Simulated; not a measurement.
# Pb4Ga8O16Ge, r2SCAN: a self-consistent calculation at fixed positions

Program: an electronic-structure code (development build), plane waves with its own PAW datasets. The cell is a crystal's, with a point defect. It was generated, and needn't be a real material.

## Input

Lengths are in Å, energies in eV and positions fractional. Keys for the starting density, mixing and convergence are left out.

```yaml
crystal:
  lattice:
    - [-8.839981, 0.105328, 0.195326]
    - [-0.120478, -4.828871, 7.699311]
    - [-0.11733, 4.92481, 2.624172]
  atoms:
    - { symbol: Pb, position: [0.749645, 0.489545, 0.55059] }
    - { symbol: Pb, position: [0.757856, 0.986714, 0.011932] }
    - { symbol: Pb, position: [0.244695, 0.031744, 0.947547] }
    - { symbol: Pb, position: [0.225822, 0.509918, 0.455478] }
    - { symbol: Ga, position: [0.946721, 0.122619, 0.479289] }
    - { symbol: Ga, position: [0.941259, 0.627068, 0.044923] }
    - { symbol: Ga, position: [0.04853, 0.329908, 0.977686] }
    - { symbol: Ga, position: [0.051391, 0.81874, 0.46006] }
    - { symbol: Ga, position: [0.561379, 0.13178, 0.49766] }
    - { symbol: Ga, position: [0.56733, 0.648486, 0.995799] }
    - { symbol: Ga, position: [0.447245, 0.332375, 0.988216] }
    - { symbol: Ga, position: [0.442214, 0.815264, 0.451158] }
    - { symbol: O, position: [0.934917, 0.301253, 0.696656] }
    - { symbol: O, position: [0.936959, 0.823836, 0.157528] }
    - { symbol: O, position: [0.070378, 0.496226, 0.150622] }
    - { symbol: O, position: [0.058495, 0.001466, 0.627047] }
    - { symbol: O, position: [0.556013, 0.328101, 0.674277] }
    - { symbol: O, position: [0.550125, 0.819677, 0.172792] }
    - { symbol: O, position: [0.460462, 0.498577, 0.126758] }
    - { symbol: O, position: [0.435432, 0.991791, 0.649401] }
    - { symbol: O, position: [0.002886, 0.15799, 0.149013] }
    - { symbol: O, position: [0.994668, 0.667928, 0.660574] }
    - { symbol: O, position: [0.507924, 0.147191, 0.128885] }
    - { symbol: O, position: [0.485897, 0.684723, 0.668875] }
    - { symbol: O, position: [0.76182, 0.060592, 0.458348] }
    - { symbol: O, position: [0.744598, 0.571793, 0.957524] }
    - { symbol: O, position: [0.252925, 0.245222, 0.875129] }
    - { symbol: O, position: [0.255828, 0.77237, 0.379345] }
    - { symbol: Ge, position: [0.251029, 0.708541, 0.007346] }
kpoints:
  mp_grid: { grid: [2, 2, 3], shift: [0.0, 0.5, 0.0] }
magnetization:
  spin_polarized: false
scf:
  occupations: { method: fermi_dirac }
  lower_state_search: "off"
hamiltonian:
  pseudopotentials: { kind: paw }
  xc: r2scan
basis:
  ecutwfc: 500
```

## Result

- Free energy: -91406.1512 eV per cell, -3151.9362 eV per atom (its zero depends on the PAW datasets)
- Energy extrapolated to zero smearing: -91406.0613 eV per cell
- Valence electrons: 270
- k-points at the start of the run: 6
- Spin: not polarised

Electrons near each atom are the smooth valence density's integral over a sphere (radii in Å: Pb 1.40, Ga 1.40, O 0.95, Ge 1.40). The spheres may overlap, only waves up to 11 Å⁻¹ are summed, and the values aren't ionic charges.

| Atom | Electrons |
|---|---|
| Pb 1 | 11.80 |
| Pb 2 | 11.75 |
| Pb 3 | 12.05 |
| Pb 4 | 11.86 |
| Ga 5 | 13.49 |
| Ga 6 | 12.99 |
| Ga 7 | 13.04 |
| Ga 8 | 12.93 |
| Ga 9 | 12.48 |
| Ga 10 | 13.63 |
| Ga 11 | 13.19 |
| Ga 12 | 13.72 |
| O 13 | 5.67 |
| O 14 | 5.69 |
| O 15 | 5.87 |
| O 16 | 5.81 |
| O 17 | 5.66 |
| O 18 | 5.80 |
| O 19 | 5.86 |
| O 20 | 5.71 |
| O 21 | 5.69 |
| O 22 | 5.62 |
| O 23 | 5.59 |
| O 24 | 5.70 |
| O 25 | 5.79 |
| O 26 | 5.84 |
| O 27 | 5.76 |
| O 28 | 5.84 |
| Ge 29 | 12.67 |

Long-wave Fourier components of the smooth valence density, as the integral over the cell of the density times exp(-iG·r), in electrons:

| h k l | d, Å | Re | Im |
|---|---|---|---|
| 0 1 0 | 9.063 | -1.11 | 14.4 |
| 1 0 0 | 8.831 | 2.87 | -11.0 |
| 1 1 0 | 6.418 | 10.6 | 0.29 |
| 1 -1 0 | 6.236 | -10.4 | 4.81 |
| 0 0 1 | 5.562 | 15.6 | -3.54 |
| 0 1 -1 | 4.899 | -42.3 | 2.47 |
| 1 0 1 | 4.803 | -4.84 | -13.5 |
| 1 0 -1 | 4.616 | -1.04 | -5.24 |
| 0 1 1 | 4.597 | -5.83 | -5.25 |
| 0 2 0 | 4.532 | -5.56 | -24.4 |
| 2 0 0 | 4.416 | 44.8 | -1.60 |
| 1 -1 1 | 4.327 | 48.7 | 4.47 |
| 1 1 -1 | 4.243 | -50.6 | -1.32 |
| 1 1 1 | 4.165 | -10.2 | -8.04 |

This state isn't known to be the ground state.
